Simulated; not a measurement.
# Se6Zr2, r2SCAN: a self-consistent calculation at fixed positions

Program: an electronic-structure code (development build), plane waves with its own PAW datasets. The cell matches entry 1538873 of the Crystallography Open Database, at 1.002 times its volume per atom.

## Input

Lengths are in Å, energies in eV and positions fractional. Keys for the starting density, mixing and convergence are left out.

```yaml
crystal:
  lattice:
    - [5.41443, 0.0, 0.0]
    - [0.0, 3.773087, 0.0]
    - [-1.23448, 0.0, 9.376821]
  atoms:
    - { symbol: Se, position: [0.888, 0.75, 0.169] }
    - { symbol: Se, position: [0.112, 0.25, 0.831] }
    - { symbol: Se, position: [0.455, 0.75, 0.175] }
    - { symbol: Se, position: [0.545, 0.25, 0.825] }
    - { symbol: Zr, position: [0.715, 0.25, 0.343] }
    - { symbol: Zr, position: [0.285, 0.75, 0.657] }
    - { symbol: Se, position: [0.764, 0.75, 0.553] }
    - { symbol: Se, position: [0.236, 0.25, 0.447] }
kpoints:
  mp_grid: { grid: [4, 5, 2], shift: [0.0, 0.5, 0.5] }
magnetization:
  spin_polarized: false
scf:
  occupations: { method: fermi_dirac, width: 0.0872 }
  lower_state_search: "off"
hamiltonian:
  pseudopotentials: { kind: paw }
  xc: r2scan
basis:
  ecutwfc: 500
```

## Result

- Free energy: -41268.6632 eV per cell, -5158.5829 eV per atom (its zero depends on the PAW datasets)
- Energy extrapolated to zero smearing: -41268.6621 eV per cell
- Valence electrons: 120
- k-points at the start of the run: 12
- Spin: not polarised

Electrons near each atom are the smooth valence density's integral over a sphere (radii in Å: Se 1.40, Zr 1.40). The spheres may overlap, only waves up to 11 Å⁻¹ are summed, and the values aren't ionic charges.

| Atom | Electrons |
|---|---|
| Se 1 | 15.08 |
| Se 2 | 15.08 |
| Se 3 | 15.10 |
| Se 4 | 15.10 |
| Zr 5 | 9.96 |
| Zr 6 | 9.96 |
| Se 7 | 15.18 |
| Se 8 | 15.18 |

Long-wave Fourier components of the smooth valence density, as its integral over the cell times exp(-iG·r), in electrons:

| h k l | d, Å | Re | Im |
|---|---|---|---|
| 0 0 1 | 9.377 | -12.2 | 0.00 |
| 1 0 0 | 5.368 | -7.07 | 0.00 |
| 1 0 -1 | 4.945 | -16.0 | 0.00 |
| 0 0 2 | 4.688 | -15.2 | 0.00 |
| 1 0 1 | 4.417 | 11.3 | 0.00 |
| 1 0 -2 | 3.784 | -3.07 | 0.00 |
| 0 1 1 | 3.500 | 22.6 | 0.00 |
| 0 1 -1 | 3.500 | -22.6 | 0.00 |
| 1 0 2 | 3.323 | 16.7 | 0.00 |
| 0 0 3 | 3.126 | -44.1 | 0.00 |
| 1 1 0 | 3.087 | -18.7 | 0.00 |
| 1 -1 0 | 3.087 | 18.7 | 0.00 |
| 1 1 -1 | 3.000 | 12.9 | 0.00 |
| 1 -1 -1 | 3.000 | -12.9 | 0.00 |

This state isn't known to be the ground state.
